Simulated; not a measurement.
# Na4SbP2, r2SCAN: a self-consistent calculation at fixed positions

Program: an electronic-structure code (development build), plane waves with its own PAW datasets. The cell is a known structure type with other elements put in, at an estimated volume. It was generated, and needn't be a real material.

## Input

Lengths are in Å, energies in eV and positions fractional. Keys for the starting density, mixing and convergence are left out.

```yaml
crystal:
  lattice:
    - [5.039156, 0.0, 0.0]
    - [-2.519578, 4.364042, 0.0]
    - [0.0, -2.909358, 8.535101]
  atoms:
    - { symbol: Na, position: [0.2075, 0.415, 0.6225] }
    - { symbol: Na, position: [0.7925, 0.585, 0.3775] }
    - { symbol: Sb, position: [0.0, 0.0, 0.0] }
    - { symbol: P, position: [0.0933, 0.1866, 0.2799] }
    - { symbol: P, position: [0.9067, 0.8134, 0.7201] }
    - { symbol: Na, position: [0.4019, 0.8038, 0.2057] }
    - { symbol: Na, position: [0.5981, 0.1962, 0.7943] }
kpoints:
  mp_grid: { grid: [4, 4, 2], shift: [0.0, 0.0, 0.5] }
magnetization:
  spin_polarized: false
scf:
  occupations: { method: fermi_dirac }
  lower_state_search: "off"
hamiltonian:
  pseudopotentials: { kind: paw }
  xc: r2scan
basis:
  ecutwfc: 500
```

## Result

- Free energy: -13973.3463 eV per cell, -1996.1923 eV per atom (its zero depends on the PAW datasets)
- Energy extrapolated to zero smearing: -13973.2827 eV per cell
- Valence electrons: 61
- k-points at the start of the run: 10
- Spin: not polarised

Electrons near each atom are the smooth valence density's integral over a sphere (radii in Å: Na 1.40, Sb 1.40, P 1.39). The spheres may overlap, only waves up to 11 Å⁻¹ are summed, and the values aren't ionic charges.

| Atom | Electrons |
|---|---|
| Na 1 | 8.26 |
| Na 2 | 8.26 |
| Sb 3 | 13.22 |
| P 4 | 4.45 |
| P 5 | 4.45 |
| Na 6 | 8.25 |
| Na 7 | 8.25 |

Long-wave Fourier components of the smooth valence density, as its integral over the cell times exp(-iG·r), in electrons:

| h k l | d, Å | Re | Im |
|---|---|---|---|
| 0 0 1 | 8.535 | 4.65 | 0.00 |
| 0 1 -1 | 4.302 | 8.27 | 0.00 |
| 1 0 0 | 4.302 | 8.26 | 0.00 |
| 1 -1 0 | 4.302 | 8.26 | 0.00 |
| 0 0 2 | 4.268 | -6.82 | 0.00 |
| 0 1 0 | 4.131 | 5.51 | 0.00 |
| 1 0 -1 | 4.131 | 5.51 | 0.00 |
| 1 -1 1 | 4.131 | 5.51 | 0.00 |
| 0 1 -2 | 3.606 | 2.30 | 0.00 |
| 1 0 1 | 3.606 | 2.29 | 0.00 |
| 1 -1 -1 | 3.606 | 2.29 | 0.00 |
| 0 1 1 | 3.322 | 32.4 | 0.00 |
| 1 0 -2 | 3.322 | 32.4 | 0.00 |
| 1 -1 2 | 3.322 | 32.4 | 0.00 |

This state isn't known to be the ground state.
